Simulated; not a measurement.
# Ni2Ag2O4, r2SCAN: a self-consistent calculation at fixed positions

Program: an electronic-structure code (development build), plane waves with its own PAW datasets. The cell matches entry 1509486 of the Crystallography Open Database, at 1.042 times its volume per atom.

## Input

Lengths are in Å, energies in eV and positions fractional. Keys for the starting density, mixing and convergence are left out.

```yaml
crystal:
  lattice:
    - [1.48986426, 0.86017736, 6.20818679]
    - [-2.97972851, 1.72035472, 12.41637359]
    - [0.0, -1.72034458, 6.20818679]
  atoms:
    - { symbol: Ni, position: [0.5, 0.25, 0.5] }
    - { symbol: Ni, position: [0.5, 0.75, 0.5] }
    - { symbol: Ag, position: [0.0, 0.0, 0.0] }
    - { symbol: Ag, position: [0.0, 0.5, 0.0] }
    - { symbol: O, position: [0.1155, 0.05775, 0.1155] }
    - { symbol: O, position: [0.1155, 0.55775, 0.1155] }
    - { symbol: O, position: [0.8845, 0.44225, 0.8845] }
    - { symbol: O, position: [0.8845, 0.94225, 0.8845] }
kpoints:
  mp_grid: { grid: [7, 4, 7], shift: [0.0, 0.5, 0.0] }
magnetization:
  spin_polarized: true
scf:
  occupations: { method: fermi_dirac }
hamiltonian:
  pseudopotentials: { kind: paw }
  xc: r2scan
basis:
  ecutwfc: 500
```

## Result

- Free energy: -29168.7408 eV per cell, -3646.0926 eV per atom (its zero depends on the PAW datasets)
- Energy extrapolated to zero smearing: -29168.6881 eV per cell
- Valence electrons: 98
- k-points at the start of the run: 56
- Spin: collinear
- Total spin moment of the cell: about 2.0 μB

Electrons near each atom are the smooth valence density's integral over a sphere (radii in Å: Ni 1.38, Ag 1.40, O 0.95). The spheres may overlap, only waves up to 11 Å⁻¹ are summed, and the values aren't ionic charges. The spin moments are the program's own, from other spheres that don't overlap.

| Atom | Electrons | Spin moment, μB |
|---|---|---|
| Ni 1 | 18.25 | 0.98 |
| Ni 2 | 18.25 | 0.98 |
| Ag 3 | 18.04 | -0.02 |
| Ag 4 | 18.04 | -0.02 |
| O 5 | 5.65 | -0.01 |
| O 6 | 5.65 | -0.01 |
| O 7 | 5.65 | -0.01 |
| O 8 | 5.65 | -0.01 |

Long-wave Fourier components of the smooth valence density, as its integral over the cell times exp(-iG·r), in electrons:

| h k l | d, Å | Re | Im |
|---|---|---|---|
| 1 2 1 | 6.208 | -11.9 | 0.00 |
| 2 4 2 | 3.104 | 46.8 | 0.00 |
| 1 0 0 | 2.556 | 9.15 | 0.00 |
| 0 0 1 | 2.556 | 9.15 | 0.00 |
| 0 2 0 | 2.556 | 9.15 | 0.00 |
| 1 2 0 | 2.487 | 47.7 | 0.00 |
| 0 2 1 | 2.487 | 47.7 | 0.00 |
| 1 0 1 | 2.487 | 47.7 | 0.00 |
| 1 4 1 | 2.257 | 28.9 | 0.00 |
| 2 2 1 | 2.257 | 28.9 | 0.00 |
| 1 2 2 | 2.257 | 28.9 | 0.00 |
| 2 4 1 | 2.121 | -15.1 | 0.00 |
| 1 4 2 | 2.121 | -15.1 | 0.00 |
| 2 2 2 | 2.121 | -15.1 | 0.00 |

This state isn't known to be the ground state.
